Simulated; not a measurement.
# Pt2Y, PBE: a self-consistent calculation at fixed positions

Program: an electronic-structure code (development build), plane waves with its own PAW datasets. The cell is a crystal's, with a point defect. It was generated, and needn't be a real material.

## Input

Lengths are in Å, energies in eV and positions fractional. Keys for the starting density, mixing and convergence are left out.

```yaml
crystal:
  lattice:
    - [4.135368, 0.016448, -0.013586]
    - [0.016448, 4.04778, -0.006464]
    - [-0.013586, -0.006464, 4.047728]
  atoms:
    - { symbol: Pt, position: [0.050425, 0.474288, 0.560521] }
    - { symbol: Pt, position: [0.464711, 0.983062, 0.4439] }
    - { symbol: "Y", position: [0.986751, 0.931312, 0.055221] }
kpoints:
  mp_grid: { grid: [4, 5, 5], shift: [0.0, 0.0, 0.0] }
magnetization:
  spin_polarized: false
scf:
  occupations: { method: tetrahedron }
  lower_state_search: "off"
hamiltonian:
  pseudopotentials: { kind: paw }
  xc: pbe
basis:
  ecutwfc: 420
```

## Result

- Free energy: -28896.2199 eV per cell, -9632.0733 eV per atom (its zero depends on the PAW datasets)
- Valence electrons: 47
- k-points at the start of the run: 51
- Spin: not polarised

Electrons near each atom are the smooth valence density's integral over a sphere (radii in Å: Pt 1.40, Y 1.40). The spheres may overlap, only waves up to 11 Å⁻¹ are summed, and the values aren't ionic charges.

| Atom | Electrons |
|---|---|
| Pt 1 | 17.00 |
| Pt 2 | 17.04 |
| Y 3 | 9.13 |

Long-wave Fourier components of the smooth valence density, as its integral over the cell times exp(-iG·r), in electrons:

| h k l | d, Å | Re | Im |
|---|---|---|---|
| 1 0 0 | 4.135 | 6.68 | -6.68 |
| 0 1 0 | 4.048 | 6.39 | 2.21 |
| 0 0 1 | 4.048 | -18.7 | -2.08 |
| 1 1 0 | 2.904 | -15.9 | 0.73 |
| 1 0 -1 | 2.902 | 4.48 | 0.01 |
| 1 0 1 | 2.883 | 5.51 | 11.1 |
| 1 -1 0 | 2.881 | -14.9 | 1.81 |
| 0 1 -1 | 2.867 | 2.35 | 11.4 |
| 0 1 1 | 2.858 | 5.74 | -6.54 |
| 1 1 -1 | 2.367 | 18.9 | 4.55 |
| 1 1 1 | 2.352 | 17.1 | 1.67 |
| 1 -1 -1 | 2.350 | 19.9 | -2.77 |
| 1 -1 1 | 2.345 | 15.5 | -4.88 |
| 2 0 0 | 2.068 | 14.6 | -0.59 |

This state isn't known to be the ground state.
